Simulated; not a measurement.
# Au4Ba2P8, a composed functional: a self-consistent calculation at fixed positions

Program: an electronic-structure code (development build), plane waves with its own PAW datasets. The cell is a slab in vacuum. It was generated, and needn't be a real material.

## Input

Lengths are in Å, energies in eV and positions fractional. Keys for the starting density, mixing and convergence are left out.

```yaml
crystal:
  lattice:
    - [5.407192, 0.0, 0.0]
    - [-2.012144, -11.066658, 0.0]
    - [0.0, 0.0, 13.211981]
  atoms:
    - { symbol: Au, position: [0.593709, 0.598278, 0.061337] }
    - { symbol: Au, position: [0.348724, 0.987548, 0.18594] }
    - { symbol: Au, position: [0.721027, 0.517688, 0.282697] }
    - { symbol: Au, position: [0.918985, 0.111933, 0.155674] }
    - { symbol: Ba, position: [0.486212, 0.297135, 0.126693] }
    - { symbol: Ba, position: [0.825781, 0.809196, 0.224205] }
    - { symbol: P, position: [0.97522, 0.60123, 0.001026] }
    - { symbol: P, position: [0.222305, 0.610789, 0.127435] }
    - { symbol: P, position: [0.403108, 0.905108, 0.024723] }
    - { symbol: P, position: [0.383699, 0.005057, 0.369695] }
    - { symbol: P, position: [0.36505, 0.503589, 0.349037] }
    - { symbol: P, position: [0.074669, 0.461898, 0.224551] }
    - { symbol: P, position: [0.917734, 0.190368, 0.332181] }
    - { symbol: P, position: [0.293149, 0.179943, 0.374576] }
kpoints:
  mp_grid: { grid: [4, 2, 1], shift: [0.5, 0.5, 0.0] }
magnetization:
  spin_polarized: false
scf:
  occupations: { method: fermi_dirac }
  lower_state_search: "off"
hamiltonian:
  pseudopotentials: { kind: paw }
  xc: { exchange: rpbe, correlation: vwn5 }
total_charge: -2
basis:
  ecutwfc: 420
```

## Result

- Free energy: -71271.2979 eV per cell, -5090.8070 eV per atom (its zero depends on the PAW datasets)
- Energy extrapolated to zero smearing: -71271.1414 eV per cell
- Valence electrons: 138
- k-points at the start of the run: 4
- Spin: not polarised

Electrons near each atom are the smooth valence density's integral over a sphere (radii in Å: Au 1.40, Ba 1.40, P 1.39). The spheres may overlap, only waves up to 11 Å⁻¹ are summed, and the values aren't ionic charges.

| Atom | Electrons |
|---|---|
| Au 1 | 18.23 |
| Au 2 | 18.01 |
| Au 3 | 18.32 |
| Au 4 | 17.85 |
| Ba 5 | 7.36 |
| Ba 6 | 7.36 |
| P 7 | 4.85 |
| P 8 | 5.17 |
| P 9 | 4.22 |
| P 10 | 4.60 |
| P 11 | 4.95 |
| P 12 | 5.01 |
| P 13 | 4.47 |
| P 14 | 4.75 |

Long-wave Fourier components of the smooth valence density, as its integral over the cell times exp(-iG·r), in electrons:

| h k l | d, Å | Re | Im |
|---|---|---|---|
| 0 0 1 | 13.212 | 40.8 | -97.2 |
| 0 1 0 | 11.067 | -4.47 | 0.77 |
| 0 1 1 | 8.484 | -7.66 | 8.79 |
| 0 1 -1 | 8.484 | 3.78 | 13.4 |
| 0 0 2 | 6.606 | -28.1 | -34.0 |
| 0 1 2 | 5.672 | -7.59 | -4.19 |
| 0 1 -2 | 5.672 | -10.7 | 22.6 |
| 0 2 0 | 5.533 | 38.8 | -32.1 |
| 1 0 0 | 5.320 | -13.6 | 11.0 |
| 1 -1 0 | 5.169 | 14.9 | -15.2 |
| 0 2 1 | 5.104 | -11.1 | -47.5 |
| 0 2 -1 | 5.104 | 24.3 | 13.9 |
| 1 0 1 | 4.935 | 1.81 | 10.7 |
| 1 0 -1 | 4.935 | -16.4 | 0.31 |

This state isn't known to be the ground state.
